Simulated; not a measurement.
# Rh2CaYb2, PBE: a self-consistent calculation at fixed positions

Program: an electronic-structure code (development build), plane waves with its own PAW datasets. The cell is a known structure type with other elements put in, at an estimated volume. It was generated, and needn't be a real material.

## Input

Lengths are in Å, energies in eV and positions fractional. Keys for the starting density, mixing and convergence are left out.

```yaml
crystal:
  lattice:
    - [0.0, 4.43724, 0.0]
    - [4.43724, 0.0, 0.0]
    - [2.21862, 2.21862, -5.712506]
  atoms:
    - { symbol: Rh, position: [0.38767, 0.38767, 0.22466] }
    - { symbol: Rh, position: [0.61233, 0.61233, 0.77534] }
    - { symbol: Ca, position: [0.0, 0.0, 0.0] }
    - { symbol: Yb, position: [0.75, 0.25, 0.5] }
    - { symbol: Yb, position: [0.25, 0.75, 0.5] }
kpoints:
  mp_grid: { grid: [4, 4, 3], shift: [0.5, 0.5, 0.0] }
magnetization:
  spin_polarized: false
scf:
  occupations: { method: fermi_dirac, width: 0.0936 }
  lower_state_search: "off"
hamiltonian:
  pseudopotentials: { kind: paw }
  xc: pbe
basis:
  ecutwfc: 420
```

## Result

- Free energy: -42214.0042 eV per cell, -8442.8008 eV per atom (its zero depends on the PAW datasets)
- Energy extrapolated to zero smearing: -42213.8641 eV per cell
- Valence electrons: 92
- k-points at the start of the run: 16
- Spin: not polarised

Electrons near each atom are the smooth valence density's integral over a sphere (radii in Å: Rh 1.40, Ca 1.40, Yb 1.40). The spheres may overlap, only waves up to 11 Å⁻¹ are summed, and the values aren't ionic charges.

| Atom | Electrons |
|---|---|
| Rh 1 | 16.37 |
| Rh 2 | 16.37 |
| Ca 3 | 8.39 |
| Yb 4 | 22.35 |
| Yb 5 | 22.35 |

Long-wave Fourier components of the smooth valence density, as its integral over the cell times exp(-iG·r), in electrons:

| h k l | d, Å | Re | Im |
|---|---|---|---|
| 0 0 1 | 5.713 | -29.5 | 0.00 |
| 0 1 0 | 4.136 | -13.2 | 0.00 |
| 0 1 1 | 4.136 | -13.2 | 0.00 |
| 1 0 0 | 4.136 | -13.2 | 0.00 |
| 1 0 1 | 4.136 | -13.2 | 0.00 |
| 1 1 1 | 3.138 | -5.69 | 0.00 |
| 1 -1 0 | 3.138 | -5.68 | 0.00 |
| 0 1 2 | 2.890 | 16.4 | 0.00 |
| 0 1 -1 | 2.890 | 16.4 | 0.00 |
| 1 0 2 | 2.890 | 16.4 | 0.00 |
| 1 0 -1 | 2.890 | 16.4 | 0.00 |
| 0 0 2 | 2.856 | 17.7 | 0.00 |
| 1 1 0 | 2.750 | 39.3 | 0.00 |
| 1 1 2 | 2.750 | 39.3 | 0.00 |

This state isn't known to be the ground state.
